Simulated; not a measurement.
# VPbO3, PBE0: a self-consistent calculation at fixed positions

Program: an electronic-structure code (development build), plane waves with its own PAW datasets. The cell matches entry 4000425 of the Crystallography Open Database, at 0.989 times its volume per atom.

## Input

Lengths are in Å, energies in eV and positions fractional. Keys for the starting density, mixing and convergence are left out.

```yaml
crystal:
  lattice:
    - [3.78536478, 0.0, 0.0]
    - [0.0, 3.78536478, 0.0]
    - [0.0, 0.0, 4.65225172]
  atoms:
    - { symbol: V, position: [0.0, 0.0, 0.0], spin: 2.0 }
    - { symbol: Pb, position: [0.5, 0.5, 0.5708] }
    - { symbol: O, position: [0.5, 0.0, 0.8806] }
    - { symbol: O, position: [0.0, 0.5, 0.8806] }
    - { symbol: O, position: [0.0, 0.0, 0.358] }
kpoints:
  mp_grid: { grid: [3, 3, 2], shift: [0, 0, 0] }
magnetization:
  spin_polarized: true
scf:
  occupations: { method: methfessel_paxton, width: 0.0434 }
hamiltonian:
  pseudopotentials: { kind: paw }
  xc: pbe0
basis:
  ecutwfc: 420
```

## Result

The hybrid ran on the mesh above. Its free energy and density were then corrected to a 5×5×4 mesh, by adding the change that a PBE run showed between the two meshes.

- Free energy: -16522.5724 eV per cell, -3304.5145 eV per atom (its zero depends on the PAW datasets)
- Valence electrons: 45
- k-points at the start of the run: 6
- Spin: collinear
- Total spin moment of the cell: about 1.0 μB

Electrons near each atom are the smooth valence density's integral over a sphere (radii in Å: V 1.40, Pb 1.40, O 0.95). The spheres may overlap, only waves up to 11 Å⁻¹ are summed, and the values aren't ionic charges. The spin moments are the program's own, from other spheres that don't overlap.

| Atom | Electrons | Spin moment, μB |
|---|---|---|
| V 1 | 13.43 | 0.73 |
| Pb 2 | 11.92 | 0.00 |
| O 3 | 5.76 | 0.01 |
| O 4 | 5.76 | 0.01 |
| O 5 | 5.73 | -0.08 |

Long-wave Fourier components of the smooth valence density, as its integral over the cell times exp(-iG·r), in electrons:

| h k l | d, Å | Re | Im |
|---|---|---|---|
| 0 0 1 | 4.652 | 5.53 | 7.53 |
| 0 1 0 | 3.785 | 5.24 | 0.00 |
| 1 0 0 | 3.785 | 5.24 | 0.00 |
| 0 1 1 | 2.936 | 11.9 | -6.60 |
| 0 1 -1 | 2.936 | 11.9 | 6.60 |
| 1 0 1 | 2.936 | 11.9 | -6.60 |
| 1 0 -1 | 2.936 | 11.9 | 6.60 |
| 1 1 0 | 2.677 | 9.84 | 0.00 |
| 1 -1 0 | 2.677 | 9.84 | 0.00 |
| 0 0 2 | 2.326 | 9.94 | 6.69 |
| 1 1 1 | 2.320 | -5.98 | -5.56 |
| 1 1 -1 | 2.320 | -5.98 | 5.56 |
| 1 -1 1 | 2.320 | -5.98 | -5.56 |
| 1 -1 -1 | 2.320 | -5.98 | 5.56 |

This state isn't known to be the ground state. A hybrid can settle in a wrong state on a partly filled d or f shell, so these values are doubtful.
